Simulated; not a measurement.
# O12Cu4Ge4, r2SCAN: a self-consistent calculation at fixed positions

Program: an electronic-structure code (development build), plane waves with its own PAW datasets. The cell is disordered. It was generated, and needn't be a real material.

## Input

Lengths are in Å, energies in eV and positions fractional. Keys for the starting density, mixing and convergence are left out.

```yaml
crystal:
  lattice:
    - [6.934327, 0.229673, -0.12292]
    - [-0.740923, 5.614846, 1.140252]
    - [0.403155, 0.768312, 6.076554]
  atoms:
    - { symbol: O, position: [0.450809, 0.597765, 0.500218] }
    - { symbol: O, position: [0.058778, 0.60748, 0.651303] }
    - { symbol: O, position: [0.825029, 0.777001, 0.619377] }
    - { symbol: O, position: [0.679679, 0.185018, 0.514846] }
    - { symbol: O, position: [0.290741, 0.357987, 0.14168] }
    - { symbol: O, position: [0.99196, 0.776469, 0.850258] }
    - { symbol: O, position: [0.38307, 0.198339, 0.652812] }
    - { symbol: O, position: [0.564709, 0.071846, 0.278059] }
    - { symbol: Cu, position: [0.618167, 0.386764, 0.809591] }
    - { symbol: Cu, position: [0.762444, 0.944899, 0.026179] }
    - { symbol: Cu, position: [0.16874, 0.060389, 0.982505] }
    - { symbol: Cu, position: [0.237895, 0.981791, 0.438188] }
    - { symbol: Ge, position: [0.927281, 0.376339, 0.058367] }
    - { symbol: Ge, position: [0.130282, 0.599508, 0.292904] }
    - { symbol: Ge, position: [0.507581, 0.836229, 0.738818] }
    - { symbol: Ge, position: [0.590533, 0.480006, 0.217422] }
    - { symbol: O, position: [0.412687, 0.806218, 0.103294] }
    - { symbol: O, position: [0.265622, 0.515247, 0.829974] }
    - { symbol: O, position: [0.885732, 0.393247, 0.560462] }
    - { symbol: O, position: [0.121416, 0.261573, 0.600806] }
kpoints:
  mp_grid: { grid: [3, 4, 3], shift: [0.5, 0.5, 0.0] }
magnetization:
  spin_polarized: false
scf:
  occupations: { method: fermi_dirac }
  lower_state_search: "off"
hamiltonian:
  pseudopotentials: { kind: paw }
  xc: r2scan
basis:
  ecutwfc: 500
```

## Result

- Free energy: -50516.6856 eV per cell, -2525.8343 eV per atom (its zero depends on the PAW datasets)
- Energy extrapolated to zero smearing: -50516.5418 eV per cell
- Valence electrons: 204
- k-points at the start of the run: 18
- Spin: not polarised

Electrons near each atom are the smooth valence density's integral over a sphere (radii in Å: O 0.95, Cu 1.40, Ge 1.40). The spheres may overlap, only waves up to 11 Å⁻¹ are summed, and the values aren't ionic charges.

| Atom | Electrons |
|---|---|
| O 1 | 5.43 |
| O 2 | 5.39 |
| O 3 | 5.31 |
| O 4 | 5.41 |
| O 5 | 5.48 |
| O 6 | 5.39 |
| O 7 | 5.43 |
| O 8 | 5.38 |
| Cu 9 | 18.15 |
| Cu 10 | 18.15 |
| Cu 11 | 18.15 |
| Cu 12 | 18.13 |
| Ge 13 | 12.63 |
| Ge 14 | 12.70 |
| Ge 15 | 12.63 |
| Ge 16 | 12.68 |
| O 17 | 5.49 |
| O 18 | 5.37 |
| O 19 | 5.38 |
| O 20 | 5.38 |

Long-wave Fourier components of the smooth valence density, as the integral over the cell of the density times exp(-iG·r), in electrons:

| h k l | d, Å | Re | Im |
|---|---|---|---|
| 1 0 0 | 6.878 | -7.28 | -8.84 |
| 0 0 1 | 5.816 | 16.4 | 7.41 |
| 0 1 0 | 5.454 | 2.60 | -5.08 |
| 0 1 1 | 4.808 | 7.14 | -5.23 |
| 1 0 1 | 4.646 | -3.19 | 11.5 |
| 1 -1 0 | 4.552 | -2.79 | -14.7 |
| 1 0 -1 | 4.261 | 18.0 | 23.7 |
| 1 1 0 | 4.041 | 4.69 | -13.6 |
| 1 -1 -1 | 4.007 | 12.9 | 6.74 |
| 1 1 1 | 3.877 | 4.69 | 0.72 |
| 0 1 -1 | 3.469 | 5.38 | -4.44 |
| 2 0 0 | 3.439 | -12.8 | -31.6 |
| 1 -1 1 | 3.273 | 22.9 | 21.8 |
| 2 -1 0 | 3.083 | -23.5 | -5.15 |

This state isn't known to be the ground state.
